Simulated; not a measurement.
# S8Sc4Mn2, r2SCAN: a self-consistent calculation at fixed positions

Program: an electronic-structure code (development build), plane waves with its own PAW datasets. The cell matches entry 1532031 of the Crystallography Open Database, at 1.006 times its volume per atom.

## Input

Lengths are in Å, energies in eV and positions fractional. Keys for the starting density, mixing and convergence are left out.

```yaml
crystal:
  lattice:
    - [0.0, 5.313975, 5.313975]
    - [5.313975, 0.0, 5.313975]
    - [5.313975, 5.313975, 0.0]
  atoms:
    - { symbol: S, position: [0.25737, 0.25737, 0.25737] }
    - { symbol: S, position: [0.27211, 0.74263, 0.74263] }
    - { symbol: S, position: [0.25737, 0.25737, 0.72789] }
    - { symbol: S, position: [0.74263, 0.27211, 0.74263] }
    - { symbol: S, position: [0.72789, 0.25737, 0.25737] }
    - { symbol: S, position: [0.74263, 0.74263, 0.74263] }
    - { symbol: S, position: [0.25737, 0.72789, 0.25737] }
    - { symbol: S, position: [0.74263, 0.74263, 0.27211] }
    - { symbol: Sc, position: [0.5, 0.5, 0.5] }
    - { symbol: Sc, position: [0.0, 0.5, 0.5] }
    - { symbol: Sc, position: [0.5, 0.5, 0.0] }
    - { symbol: Sc, position: [0.5, 0.0, 0.5] }
    - { symbol: Mn, position: [0.125, 0.125, 0.125] }
    - { symbol: Mn, position: [0.875, 0.875, 0.875] }
kpoints:
  mp_grid: { grid: [3, 3, 3], shift: [0.0, 0.0, 0.0] }
magnetization:
  spin_polarized: false
scf:
  occupations: { method: fermi_dirac }
  lower_state_search: "off"
hamiltonian:
  pseudopotentials: { kind: paw }
  xc: r2scan
basis:
  ecutwfc: 500
```

## Result

- Free energy: -23635.6334 eV per cell, -1688.2595 eV per atom (its zero depends on the PAW datasets)
- Energy extrapolated to zero smearing: -23635.4569 eV per cell
- Valence electrons: 122
- k-points at the start of the run: 4
- Spin: not polarised

Electrons near each atom are the smooth valence density's integral over a sphere (radii in Å: S 1.32, Sc 1.40, Mn 1.40). The spheres may overlap, only waves up to 11 Å⁻¹ are summed, and the values aren't ionic charges.

| Atom | Electrons |
|---|---|
| S 1 | 5.44 |
| S 2 | 5.44 |
| S 3 | 5.44 |
| S 4 | 5.44 |
| S 5 | 5.44 |
| S 6 | 5.44 |
| S 7 | 5.44 |
| S 8 | 5.44 |
| Sc 9 | 9.54 |
| Sc 10 | 9.54 |
| Sc 11 | 9.54 |
| Sc 12 | 9.54 |
| Mn 13 | 14.13 |
| Mn 14 | 14.13 |

Long-wave Fourier components of the smooth valence density, as its integral over the cell times exp(-iG·r), in electrons:

| h k l | d, Å | Re | Im |
|---|---|---|---|
| 0 0 1 | 6.136 | -2.21 | 0.00 |
| 0 1 0 | 6.136 | -2.21 | 0.00 |
| 1 0 0 | 6.136 | -2.21 | 0.00 |
| 1 1 1 | 6.136 | 2.21 | 0.00 |
| 0 1 -1 | 3.757 | 23.3 | 0.00 |
| 1 0 -1 | 3.757 | 23.3 | 0.00 |
| 1 1 2 | 3.757 | -23.3 | 0.00 |
| 1 -1 0 | 3.757 | 23.3 | 0.00 |
| 1 2 1 | 3.757 | -23.3 | 0.00 |
| 2 1 1 | 3.757 | -23.3 | 0.00 |
| 0 1 2 | 3.204 | -27.8 | 0.00 |
| 0 2 1 | 3.204 | -27.8 | 0.00 |
| 1 0 2 | 3.204 | -27.8 | 0.00 |
| 1 1 -1 | 3.204 | 27.8 | 0.00 |

This state isn't known to be the ground state.
